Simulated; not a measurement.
# In4Au2Ca2, BLYP: a self-consistent calculation at fixed positions

Program: an electronic-structure code (development build), plane waves with its own PAW datasets. The cell is strained, with displaced atoms. It was generated, and needn't be a real material.

## Input

Lengths are in Å, energies in eV and positions fractional. Keys for the starting density, mixing and convergence are left out.

```yaml
crystal:
  lattice:
    - [4.64852, -0.005448, -0.000612]
    - [2.330675, -5.498529, 0.015975]
    - [0.001019, 0.023016, -7.777336]
  atoms:
    - { symbol: In, position: [0.274379, 0.275204, 0.946225] }
    - { symbol: In, position: [0.679768, 0.742888, 0.424088] }
    - { symbol: In, position: [0.671362, 0.723218, 0.00246] }
    - { symbol: In, position: [0.365434, 0.277739, 0.578434] }
    - { symbol: Au, position: [0.822604, 0.386665, 0.74976] }
    - { symbol: Au, position: [0.184937, 0.599321, 0.293449] }
    - { symbol: Ca, position: [0.008615, 0.889271, 0.755852] }
    - { symbol: Ca, position: [0.933497, 0.17727, 0.257334] }
kpoints:
  mp_grid: { grid: [4, 4, 3], shift: [0.5, 0.5, 0.5] }
magnetization:
  spin_polarized: false
scf:
  occupations: { method: fermi_dirac }
  lower_state_search: "off"
hamiltonian:
  pseudopotentials: { kind: paw }
  xc: blyp
basis:
  ecutwfc: 420
```

## Result

- Free energy: -52454.5248 eV per cell, -6556.8156 eV per atom (its zero depends on the PAW datasets)
- Energy extrapolated to zero smearing: -52454.4776 eV per cell
- Valence electrons: 110
- k-points at the start of the run: 24
- Spin: not polarised

Electrons near each atom are the smooth valence density's integral over a sphere (radii in Å: In 1.40, Au 1.40, Ca 1.40). The spheres may overlap, only waves up to 11 Å⁻¹ are summed, and the values aren't ionic charges.

| Atom | Electrons |
|---|---|
| In 1 | 11.65 |
| In 2 | 11.66 |
| In 3 | 11.54 |
| In 4 | 11.60 |
| Au 5 | 18.09 |
| Au 6 | 17.98 |
| Ca 7 | 8.51 |
| Ca 8 | 8.40 |

Long-wave Fourier components of the smooth valence density, as its integral over the cell times exp(-iG·r), in electrons:

| h k l | d, Å | Re | Im |
|---|---|---|---|
| 0 0 1 | 7.777 | -2.80 | 4.54 |
| 0 1 0 | 5.496 | -21.8 | -3.04 |
| 0 1 -1 | 4.501 | -17.7 | -3.29 |
| 0 1 1 | 4.476 | 22.0 | 0.15 |
| 1 1 0 | 4.285 | -13.4 | -0.05 |
| 1 0 0 | 4.278 | 9.38 | 2.67 |
| 0 0 2 | 3.889 | -12.9 | 13.7 |
| 1 1 -1 | 3.756 | -16.1 | -7.87 |
| 1 0 1 | 3.752 | -10.2 | 1.42 |
| 1 1 1 | 3.750 | 8.05 | -9.48 |
| 1 0 -1 | 3.744 | 13.4 | 1.57 |
| 0 1 -2 | 3.183 | 19.1 | 9.86 |
| 0 1 2 | 3.166 | -3.86 | 0.88 |
| 1 1 -2 | 2.883 | -31.1 | 3.87 |

This state isn't known to be the ground state.
